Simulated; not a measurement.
# RuZr, PBEsol with spin-orbit coupling: a self-consistent calculation at fixed positions

Program: an electronic-structure code (development build), plane waves with its own PAW datasets. The cell is a known structure type with other elements put in, at an estimated volume. It was generated, and needn't be a real material.

## Input

Lengths are in Å, energies in eV and positions fractional. Keys for the starting density, mixing and convergence are left out.

```yaml
crystal:
  lattice:
    - [3.131392, 0.0, 0.0]
    - [0.0, 3.131392, 0.0]
    - [0.0, 0.0, 3.131392]
  atoms:
    - { symbol: Ru, position: [0.5, 0.5, 0.5] }
    - { symbol: Zr, position: [0.0, 0.0, 0.0] }
kpoints:
  mp_grid: { grid: [6, 6, 6], shift: [0.5, 0.5, 0.5] }
magnetization:
  noncollinear: true
  spin_orbit: true
scf:
  occupations: { method: fermi_dirac, width: 0.1082 }
hamiltonian:
  pseudopotentials: { kind: paw_fr }
  xc: pbesol
basis:
  ecutwfc: 420
```

## Result

- Free energy: -9948.6397 eV per cell, -4974.3199 eV per atom (its zero depends on the PAW datasets)
- Energy extrapolated to zero smearing: -9948.6321 eV per cell
- Valence electrons: 28
- k-points at the start of the run: 10
- Spin: spinor wavefunctions, with every site's spin moment under 0.01 μB

Electrons near each atom are the smooth valence density's integral over a sphere (radii in Å: Ru 1.40, Zr 1.40). The spheres may overlap, only waves up to 11 Å⁻¹ are summed, and the values aren't ionic charges.

| Atom | Electrons |
|---|---|
| Ru 1 | 15.50 |
| Zr 2 | 10.51 |

Long-wave Fourier components of the smooth valence density, as its integral over the cell times exp(-iG·r), in electrons:

| h k l | d, Å | Re | Im |
|---|---|---|---|
| 0 0 1 | 3.131 | -3.80 | 0.00 |
| 0 1 0 | 3.131 | -3.80 | 0.00 |
| 1 0 0 | 3.131 | -3.80 | 0.00 |
| 0 1 1 | 2.214 | 10.6 | 0.00 |
| 0 1 -1 | 2.214 | 10.6 | 0.00 |
| 1 0 1 | 2.214 | 10.6 | 0.00 |
| 1 0 -1 | 2.214 | 10.6 | 0.00 |
| 1 1 0 | 2.214 | 10.6 | 0.00 |
| 1 -1 0 | 2.214 | 10.6 | 0.00 |
| 1 1 1 | 1.808 | -2.22 | 0.00 |
| 1 1 -1 | 1.808 | -2.22 | 0.00 |
| 1 -1 1 | 1.808 | -2.22 | 0.00 |
| 1 -1 -1 | 1.808 | -2.22 | 0.00 |
| 0 0 2 | 1.566 | 5.05 | 0.00 |

This state isn't known to be the ground state.
